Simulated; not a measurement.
# Se6, PBE: a self-consistent calculation at fixed positions

Program: an electronic-structure code (development build), plane waves with its own PAW datasets. The cell is a known structure type with other elements put in, then strained and with its atoms displaced. It was generated, and needn't be a real material.

## Input

Lengths are in Å, energies in eV and positions fractional. Keys for the starting density, mixing and convergence are left out.

```yaml
crystal:
  lattice:
    - [5.49421, 3.445364, 1.344311]
    - [-5.59419, 3.51012, 1.581621]
    - [0.006091, -6.979837, 1.516273]
  atoms:
    - { symbol: Se, position: [0.263353, 0.191671, 0.927168] }
    - { symbol: Se, position: [0.916748, 0.238131, 0.13695] }
    - { symbol: Se, position: [0.172239, 0.934216, 0.289986] }
    - { symbol: Se, position: [0.715989, 0.827137, 0.069212] }
    - { symbol: Se, position: [0.09377, 0.759923, 0.877981] }
    - { symbol: Se, position: [0.852854, 0.069042, 0.739671] }
kpoints:
  mp_grid: { grid: [5, 5, 5], shift: [0.5, 0.5, 0.5] }
magnetization:
  spin_polarized: false
scf:
  occupations: { method: fermi_dirac }
  lower_state_search: "off"
hamiltonian:
  pseudopotentials: { kind: paw }
  xc: pbe
basis:
  ecutwfc: 420
```

## Result

- Free energy: -32811.9250 eV per cell, -5468.6542 eV per atom (its zero depends on the PAW datasets)
- Energy extrapolated to zero smearing: -32811.9198 eV per cell
- Valence electrons: 96
- k-points at the start of the run: 63
- Spin: not polarised

Electrons near each atom are the smooth valence density's integral over a sphere (radii in Å: Se 1.40). The spheres may overlap, only waves up to 11 Å⁻¹ are summed, and the values aren't ionic charges.

| Atom | Electrons |
|---|---|
| Se 1 | 15.50 |
| Se 2 | 15.15 |
| Se 3 | 15.11 |
| Se 4 | 15.12 |
| Se 5 | 14.97 |
| Se 6 | 15.66 |

Long-wave Fourier components of the smooth valence density, as its integral over the cell times exp(-iG·r), in electrons:

| h k l | d, Å | Re | Im |
|---|---|---|---|
| 0 1 -1 | 5.931 | 5.84 | -0.06 |
| 1 0 -1 | 5.870 | 11.1 | -0.47 |
| 1 -1 0 | 5.540 | 14.2 | 3.14 |
| 0 0 1 | 4.102 | 36.3 | -0.18 |
| 0 1 0 | 4.097 | 35.3 | -0.88 |
| 1 0 0 | 3.976 | 30.9 | -1.98 |
| 1 1 -2 | 3.486 | -23.6 | -0.64 |
| 1 1 -1 | 3.366 | 9.42 | 0.59 |
| 1 -1 -1 | 3.353 | 11.5 | 1.64 |
| 1 -2 1 | 3.279 | -29.5 | 7.38 |
| 2 -1 -1 | 3.248 | -24.9 | -4.11 |
| 1 -1 1 | 3.243 | 6.96 | 6.09 |
| 1 0 -2 | 2.966 | -47.4 | -3.36 |
| 0 2 -2 | 2.966 | -25.7 | 2.06 |

This state isn't known to be the ground state.
